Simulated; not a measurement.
# S2Si2La, r2SCAN: a self-consistent calculation at fixed positions

Program: an electronic-structure code (development build), plane waves with its own PAW datasets. The cell is a known structure type with other elements put in, at an estimated volume. It was generated, and needn't be a real material.

## Input

Lengths are in Å, energies in eV and positions fractional. Keys for the starting density, mixing and convergence are left out.

```yaml
crystal:
  lattice:
    - [0.0, 4.382285, 0.0]
    - [4.382285, 0.0, 0.0]
    - [2.191143, 2.191143, -5.428116]
  atoms:
    - { symbol: S, position: [0.75, 0.25, 0.5] }
    - { symbol: S, position: [0.25, 0.75, 0.5] }
    - { symbol: Si, position: [0.378, 0.378, 0.244] }
    - { symbol: Si, position: [0.622, 0.622, 0.756] }
    - { symbol: La, position: [0.0, 0.0, 0.0] }
kpoints:
  mp_grid: { grid: [5, 5, 4], shift: [0.5, 0.5, 0.5] }
magnetization:
  spin_polarized: false
scf:
  occupations: { method: fermi_dirac }
  lower_state_search: "off"
hamiltonian:
  pseudopotentials: { kind: paw }
  xc: r2scan
basis:
  ecutwfc: 500
```

## Result

- Free energy: -9355.2213 eV per cell, -1871.0443 eV per atom (its zero depends on the PAW datasets)
- Energy extrapolated to zero smearing: -9355.1755 eV per cell
- Valence electrons: 31
- k-points at the start of the run: 30
- Spin: not polarised

Electrons near each atom are the smooth valence density's integral over a sphere (radii in Å: S 1.32, Si 1.40, La 1.40). The spheres may overlap, only waves up to 11 Å⁻¹ are summed, and the values aren't ionic charges.

| Atom | Electrons |
|---|---|
| S 1 | 5.33 |
| S 2 | 5.33 |
| Si 3 | 3.10 |
| Si 4 | 3.10 |
| La 5 | 8.10 |

Long-wave Fourier components of the smooth valence density, as its integral over the cell times exp(-iG·r), in electrons:

| h k l | d, Å | Re | Im |
|---|---|---|---|
| 0 0 1 | 5.428 | -1.39 | 0.00 |
| 0 1 1 | 4.064 | 3.06 | 0.00 |
| 1 0 1 | 4.064 | 3.06 | 0.00 |
| 0 1 0 | 4.064 | 3.06 | 0.00 |
| 1 0 0 | 4.064 | 3.06 | 0.00 |
| 1 1 1 | 3.099 | 0.78 | 0.00 |
| 1 -1 0 | 3.099 | 0.77 | 0.00 |
| 0 1 2 | 2.790 | 4.40 | 0.00 |
| 1 0 2 | 2.790 | 4.40 | 0.00 |
| 0 1 -1 | 2.790 | 4.39 | 0.00 |
| 1 0 -1 | 2.790 | 4.39 | 0.00 |
| 0 0 2 | 2.714 | 6.41 | 0.00 |
| 1 1 2 | 2.691 | 7.61 | 0.00 |
| 1 1 0 | 2.691 | 7.61 | 0.00 |

This state isn't known to be the ground state.
